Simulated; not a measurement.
# O4Na2Ni2, LDA with spin-orbit coupling: a self-consistent calculation at fixed positions

Program: an electronic-structure code (development build), plane waves with its own PAW datasets. The cell is a known structure type with other elements put in, at an estimated volume. It was generated, and needn't be a real material.

## Input

Lengths are in Å, energies in eV and positions fractional. Keys for the starting density, mixing and convergence are left out.

```yaml
crystal:
  lattice:
    - [2.77975343, 0.0, 0.0]
    - [0.0, 6.16232113, 0.0]
    - [0.0, 0.0, 4.65236782]
  atoms:
    - { symbol: O, position: [0.25, 0.172, 0.75] }
    - { symbol: O, position: [0.75, 0.828, 0.25] }
    - { symbol: Na, position: [0.25, 0.133, 0.25] }
    - { symbol: Na, position: [0.75, 0.867, 0.75] }
    - { symbol: O, position: [0.25, 0.582, 0.75] }
    - { symbol: O, position: [0.75, 0.418, 0.25] }
    - { symbol: Ni, position: [0.25, 0.6265, 0.25], spin: 2, spin_axis: [0.0, 0.0, 1.0] }
    - { symbol: Ni, position: [0.75, 0.3735, 0.75], spin: -2, spin_axis: [0.0, 0.0, 1.0] }
kpoints:
  mp_grid: { grid: [6, 3, 4], shift: [0.5, 0.0, 0.5] }
magnetization:
  noncollinear: true
  spin_orbit: true
scf:
  occupations: { method: fermi_dirac }
hamiltonian:
  pseudopotentials: { kind: paw_fr }
  xc: lda
basis:
  ecutwfc: 420
```

## Result

- Free energy: -16701.0525 eV per cell, -2087.6316 eV per atom (its zero depends on the PAW datasets)
- Energy extrapolated to zero smearing: -16701.0168 eV per cell
- Valence electrons: 78
- k-points at the start of the run: 24
- Spin: spinor wavefunctions, with every site's spin moment under 0.01 μB

Electrons near each atom are the smooth valence density's integral over a sphere (radii in Å: O 0.95, Na 1.40, Ni 1.38). The spheres may overlap, only waves up to 11 Å⁻¹ are summed, and the values aren't ionic charges.

| Atom | Electrons |
|---|---|
| O 1 | 5.64 |
| O 2 | 5.64 |
| Na 3 | 8.68 |
| Na 4 | 8.68 |
| O 5 | 5.58 |
| O 6 | 5.58 |
| Ni 7 | 18.53 |
| Ni 8 | 18.53 |

Long-wave Fourier components of the smooth valence density, as the integral over the cell of the density times exp(-iG·r), in electrons:

| h k l | d, Å | Re | Im |
|---|---|---|---|
| 0 1 0 | 6.162 | -16.7 | 0.00 |
| 0 1 1 | 3.713 | 14.1 | 0.00 |
| 0 1 -1 | 3.713 | -14.1 | 0.00 |
| 0 2 0 | 3.081 | -2.36 | 0.00 |
| 0 2 1 | 2.569 | -23.8 | 0.00 |
| 0 2 -1 | 2.569 | 23.8 | 0.00 |
| 1 1 0 | 2.534 | 5.34 | 0.00 |
| 1 -1 0 | 2.534 | -5.34 | 0.00 |
| 1 0 1 | 2.386 | -21.0 | 0.00 |
| 1 0 -1 | 2.386 | 21.0 | 0.00 |
| 0 0 2 | 2.326 | -49.2 | 0.00 |
| 1 1 1 | 2.225 | 5.57 | 0.00 |
| 1 1 -1 | 2.225 | -5.57 | 0.00 |
| 1 -1 1 | 2.225 | 5.57 | 0.00 |

This state isn't known to be the ground state.
